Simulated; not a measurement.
# NaO6H2, a composed functional: a self-consistent calculation at fixed positions

Program: an electronic-structure code (development build), plane waves with its own PAW datasets. The system is an isolated atom, molecule or cluster in a periodic box.

## Input

Lengths are in Å, energies in eV and positions fractional. Keys for the starting density, mixing and convergence are left out.

```yaml
crystal:
  lattice:
    - [12.732979, 0.0, 0.0]
    - [0.0, 12.732979, 0.0]
    - [0.0, 0.0, 12.732979]
  atoms:
    - { symbol: Na, position: [0.5, 0.5, 0.5], spin: 1.0 }
    - { symbol: O, position: [0.669219958, 0.5, 0.5] }
    - { symbol: O, position: [0.5, 0.669219958, 0.5] }
    - { symbol: O, position: [0.330780042, 0.5, 0.5] }
    - { symbol: O, position: [0.5, 0.330780042, 0.5] }
    - { symbol: O, position: [0.5, 0.5, 0.669488873] }
    - { symbol: H, position: [0.5, 0.569111868, 0.701688721] }
    - { symbol: O, position: [0.5, 0.5, 0.330511127] }
    - { symbol: H, position: [0.5, 0.569111868, 0.298311279] }
kpoints:
  mp_grid: { grid: [1, 1, 1], shift: [0, 0, 0] }
magnetization:
  spin_polarized: true
scf:
  occupations: { method: methfessel_paxton, width: 0.0198 }
hamiltonian:
  pseudopotentials: { kind: paw }
  xc:
    exchange: pbe
    correlation: pbe
    exx: [{ coeff: 0.192, omega: 1.151 }, { coeff: 0.061 }]
basis:
  ecutwfc: 420
```

## Result

- Free energy: -4897.7666 eV per cell, -544.1963 eV per atom (its zero depends on the PAW datasets)
- Energy extrapolated to zero smearing: -4897.7666 eV per cell
- Valence electrons: 47
- k-points at the start of the run: 1
- Spin: collinear
- Total spin moment of the cell: about 9.0 μB

Electrons near each atom are the smooth valence density's integral over a sphere (radii in Å: Na 1.40, O 0.95, H 0.66). The spheres may overlap, only waves up to 11 Å⁻¹ are summed, and the values aren't ionic charges. The spin moments are the program's own, from other spheres that don't overlap.

| Atom | Electrons | Spin moment, μB |
|---|---|---|
| Na 1 | 8.94 | -0.01 |
| O 2 | 5.11 | 1.58 |
| O 3 | 5.10 | 1.62 |
| O 4 | 5.09 | 1.63 |
| O 5 | 5.06 | 1.71 |
| O 6 | 5.59 | 0.26 |
| H 7 | 1.05 | 0.00 |
| O 8 | 5.59 | 0.26 |
| H 9 | 1.05 | 0.00 |

Long-wave Fourier components of the smooth valence density, as its integral over the cell times exp(-iG·r), in electrons:

| h k l | d, Å | Re | Im |
|---|---|---|---|
| 0 0 1 | 12.733 | -38.6 | 0.00 |
| 0 1 0 | 12.733 | -39.8 | 0.66 |
| 1 0 0 | 12.733 | -39.9 | 0.05 |
| 0 1 1 | 9.004 | 31.9 | -0.29 |
| 0 1 -1 | 9.004 | 31.9 | -0.29 |
| 1 0 1 | 9.004 | 31.8 | -0.03 |
| 1 0 -1 | 9.004 | 31.8 | -0.03 |
| 1 1 0 | 9.004 | 33.0 | -0.68 |
| 1 -1 0 | 9.004 | 33.0 | 0.59 |
| 1 1 1 | 7.351 | -25.3 | 0.29 |
| 1 1 -1 | 7.351 | -25.3 | 0.29 |
| 1 -1 1 | 7.351 | -25.3 | -0.25 |
| 1 -1 -1 | 7.351 | -25.3 | -0.25 |
| 0 0 2 | 6.367 | 23.1 | 0.00 |

This state isn't known to be the ground state.
